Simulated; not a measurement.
# Pr2O2Te, r2SCAN: a self-consistent calculation at fixed positions

Program: an electronic-structure code (development build), plane waves with its own PAW datasets. The cell matches entry 1522147 of the Crystallography Open Database, at 1.020 times its volume per atom.

## Input

Lengths are in Å, energies in eV and positions fractional. Keys for the starting density, mixing and convergence are left out.

```yaml
crystal:
  lattice:
    - [-2.04137474, 2.04137474, 6.47108043]
    - [2.04137474, -2.04137474, 6.47108043]
    - [2.04137474, 2.04137474, -6.47108043]
  atoms:
    - { symbol: Pr, position: [0.34094, 0.34094, 0.0], spin: 2.0 }
    - { symbol: Pr, position: [0.65906, 0.65906, 0.0], spin: 2.0 }
    - { symbol: O, position: [0.25, 0.75, 0.5] }
    - { symbol: O, position: [0.75, 0.25, 0.5] }
    - { symbol: Te, position: [0.0, 0.0, 0.0] }
kpoints:
  mp_grid: { grid: [5, 5, 6], shift: [0.5, 0.5, 0.5] }
magnetization:
  spin_polarized: true
scf:
  occupations: { method: methfessel_paxton, width: 0.0655 }
hamiltonian:
  pseudopotentials: { kind: paw }
  xc: r2scan
basis:
  ecutwfc: 500
```

## Result

- Free energy: -22040.3566 eV per cell, -4408.0713 eV per atom (its zero depends on the PAW datasets)
- Energy extrapolated to zero smearing: -22040.3566 eV per cell
- Valence electrons: 54
- k-points at the start of the run: 45
- Spin: collinear
- Total spin moment of the cell: about 4.0 μB

Electrons near each atom are the smooth valence density's integral over a sphere (radii in Å: Pr 1.40, O 0.95, Te 1.40). The spheres may overlap, only waves up to 11 Å⁻¹ are summed, and the values aren't ionic charges. The spin moments are the program's own, from other spheres that don't overlap.

| Atom | Electrons | Spin moment, μB |
|---|---|---|
| Pr 1 | 10.42 | 1.92 |
| Pr 2 | 10.42 | 1.92 |
| O 3 | 5.74 | -0.04 |
| O 4 | 5.74 | -0.04 |
| Te 5 | 14.21 | -0.04 |

Long-wave Fourier components of the smooth valence density, as its integral over the cell times exp(-iG·r), in electrons:

| h k l | d, Å | Re | Im |
|---|---|---|---|
| 1 1 -1 | 6.471 | -6.04 | 0.00 |
| 0 1 0 | 3.894 | 3.37 | 0.00 |
| 0 1 -1 | 3.894 | 3.37 | 0.00 |
| 1 0 0 | 3.894 | 3.37 | 0.00 |
| 1 0 -1 | 3.894 | 3.37 | 0.00 |
| 2 2 -2 | 3.236 | 11.5 | 0.00 |
| 1 2 -2 | 2.965 | 20.3 | 0.00 |
| 1 2 -1 | 2.965 | 20.3 | 0.00 |
| 2 1 -2 | 2.965 | 20.3 | 0.00 |
| 2 1 -1 | 2.965 | 20.3 | 0.00 |
| 0 0 1 | 2.887 | 10.8 | 0.00 |
| 1 -1 0 | 2.887 | 10.8 | 0.00 |
| 0 2 -1 | 2.636 | 12.7 | 0.00 |
| 1 1 0 | 2.636 | 12.7 | 0.00 |

This state isn't known to be the ground state. An open f shell has many self-consistent states, and a run often ends in a higher one.
